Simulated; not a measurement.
# I6Cs2Ge2, r2SCAN: a self-consistent calculation at fixed positions

Program: an electronic-structure code (development build), plane waves with its own PAW datasets. The cell is a slab in vacuum. It was generated, and needn't be a real material.

## Input

Lengths are in Å, energies in eV and positions fractional. Keys for the starting density, mixing and convergence are left out.

```yaml
crystal:
  lattice:
    - [5.914877, 0.0, 0.0]
    - [-0.05709, -8.181784, 0.0]
    - [0.0, 0.0, 23.56763424]
  atoms:
    - { symbol: I, position: [0.524075, 0.114343, 0.45907512] }
    - { symbol: I, position: [0.479619, 0.62067, 0.63933588] }
    - { symbol: I, position: [0.51297, 0.628635, 0.45283806] }
    - { symbol: I, position: [0.510236, 0.139189, 0.63624876] }
    - { symbol: I, position: [0.982966, 0.367428, 0.36066412] }
    - { symbol: I, position: [0.980605, 0.895566, 0.54639058] }
    - { symbol: Cs, position: [0.01364, 0.882502, 0.36437771] }
    - { symbol: Cs, position: [0.995668, 0.378415, 0.54432691] }
    - { symbol: Ge, position: [0.51582, 0.390674, 0.37951432] }
    - { symbol: Ge, position: [0.529041, 0.879839, 0.56003974] }
kpoints:
  mp_grid: { grid: [3, 3, 1], shift: [0.0, 0.0, 0.0] }
magnetization:
  spin_polarized: false
scf:
  occupations: { method: fermi_dirac }
  lower_state_search: "off"
hamiltonian:
  pseudopotentials: { kind: paw }
  xc: r2scan
efield:
  axis: 3
  dipole_correction: true
basis:
  ecutwfc: 500
```

## Result

- Free energy: -65153.5855 eV per cell, -6515.3586 eV per atom (its zero depends on the PAW datasets)
- Energy extrapolated to zero smearing: -65153.5844 eV per cell
- Valence electrons: 148
- k-points at the start of the run: 5
- Spin: not polarised

Electrons near each atom are the smooth valence density's integral over a sphere (radii in Å: I 1.40, Cs 1.40, Ge 1.40). The spheres may overlap, only waves up to 11 Å⁻¹ are summed, and the values aren't ionic charges.

| Atom | Electrons |
|---|---|
| I 1 | 15.07 |
| I 2 | 15.04 |
| I 3 | 15.12 |
| I 4 | 15.06 |
| I 5 | 15.10 |
| I 6 | 15.11 |
| Cs 7 | 6.66 |
| Cs 8 | 6.67 |
| Ge 9 | 12.60 |
| Ge 10 | 12.60 |

Long-wave Fourier components of the smooth valence density, as its integral over the cell times exp(-iG·r), in electrons:

| h k l | d, Å | Re | Im |
|---|---|---|---|
| 0 0 1 | 23.568 | -118 | -0.07 |
| 0 0 2 | 11.784 | 49.9 | -0.05 |
| 0 1 0 | 8.182 | 0.98 | -1.90 |
| 0 0 3 | 7.856 | 13.3 | 0.57 |
| 0 1 1 | 7.729 | -19.6 | 13.4 |
| 0 1 -1 | 7.729 | 8.68 | -17.8 |
| 0 1 2 | 6.721 | 35.7 | -12.9 |
| 0 1 -2 | 6.721 | -5.51 | 35.3 |
| 1 0 0 | 5.915 | -40.6 | 8.89 |
| 0 0 4 | 5.892 | -37.6 | -1.65 |
| 1 0 1 | 5.737 | 35.0 | -28.2 |
| 1 0 -1 | 5.737 | 31.3 | 12.0 |
| 0 1 3 | 5.667 | -39.0 | 5.16 |
| 0 1 -3 | 5.667 | -4.48 | -40.3 |

This state isn't known to be the ground state.
